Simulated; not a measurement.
# Cl6B2, r2SCAN: a self-consistent calculation at fixed positions

Program: an electronic-structure code (development build), plane waves with its own PAW datasets. The cell is strained, with displaced atoms. It was generated, and needn't be a real material.

## Input

Lengths are in Å, energies in eV and positions fractional. Keys for the starting density, mixing and convergence are left out.

```yaml
crystal:
  lattice:
    - [3.07367, 5.250201, 0.033075]
    - [-2.895701, 5.14745, -0.073747]
    - [0.11508, -0.025297, 6.618071]
  atoms:
    - { symbol: Cl, position: [0.048821, 0.332193, 0.247673] }
    - { symbol: Cl, position: [0.652403, 0.386959, 0.748256] }
    - { symbol: Cl, position: [0.629244, 0.045025, 0.254433] }
    - { symbol: Cl, position: [0.947729, 0.677522, 0.749494] }
    - { symbol: Cl, position: [0.333451, 0.624408, 0.240183] }
    - { symbol: Cl, position: [0.373184, 0.960506, 0.745711] }
    - { symbol: B, position: [0.321413, 0.337535, 0.256312] }
    - { symbol: B, position: [0.662882, 0.67813, 0.758699] }
kpoints:
  mp_grid: { grid: [4, 4, 3], shift: [0.5, 0.5, 0.0] }
magnetization:
  spin_polarized: false
scf:
  occupations: { method: fermi_dirac, width: 0.087 }
  lower_state_search: "off"
hamiltonian:
  pseudopotentials: { kind: paw }
  xc: r2scan
basis:
  ecutwfc: 500
```

## Result

- Free energy: -6822.9994 eV per cell, -852.8749 eV per atom (its zero depends on the PAW datasets)
- Energy extrapolated to zero smearing: -6822.9994 eV per cell
- Valence electrons: 48
- k-points at the start of the run: 24
- Spin: not polarised

Electrons near each atom are the smooth valence density's integral over a sphere (radii in Å: Cl 1.28, B 1.15). The spheres may overlap, only waves up to 11 Å⁻¹ are summed, and the values aren't ionic charges.

| Atom | Electrons |
|---|---|
| Cl 1 | 6.41 |
| Cl 2 | 6.36 |
| Cl 3 | 6.32 |
| Cl 4 | 6.37 |
| Cl 5 | 6.37 |
| Cl 6 | 6.39 |
| B 7 | 3.55 |
| B 8 | 3.56 |

Long-wave Fourier components of the smooth valence density, as its integral over the cell times exp(-iG·r), in electrons:

| h k l | d, Å | Re | Im |
|---|---|---|---|
| 0 0 1 | 6.615 | 0.08 | 0.01 |
| 1 0 0 | 5.252 | -5.18 | -0.16 |
| 1 1 0 | 5.196 | -4.79 | 0.42 |
| 0 1 0 | 5.097 | -4.54 | 0.37 |
| 1 0 1 | 4.168 | -7.27 | -0.80 |
| 0 1 -1 | 4.107 | 7.14 | 0.09 |
| 1 1 -1 | 4.104 | -6.92 | -0.03 |
| 1 1 1 | 4.069 | 7.48 | -0.12 |
| 1 0 -1 | 4.060 | 7.34 | 0.36 |
| 0 1 1 | 3.972 | -7.85 | 0.47 |
| 0 0 2 | 3.307 | -26.3 | -0.42 |
| 2 1 0 | 3.042 | -8.28 | 0.15 |
| 1 -1 0 | 2.982 | -5.99 | 0.06 |
| 1 2 0 | 2.952 | -7.19 | 0.20 |

This state isn't known to be the ground state.
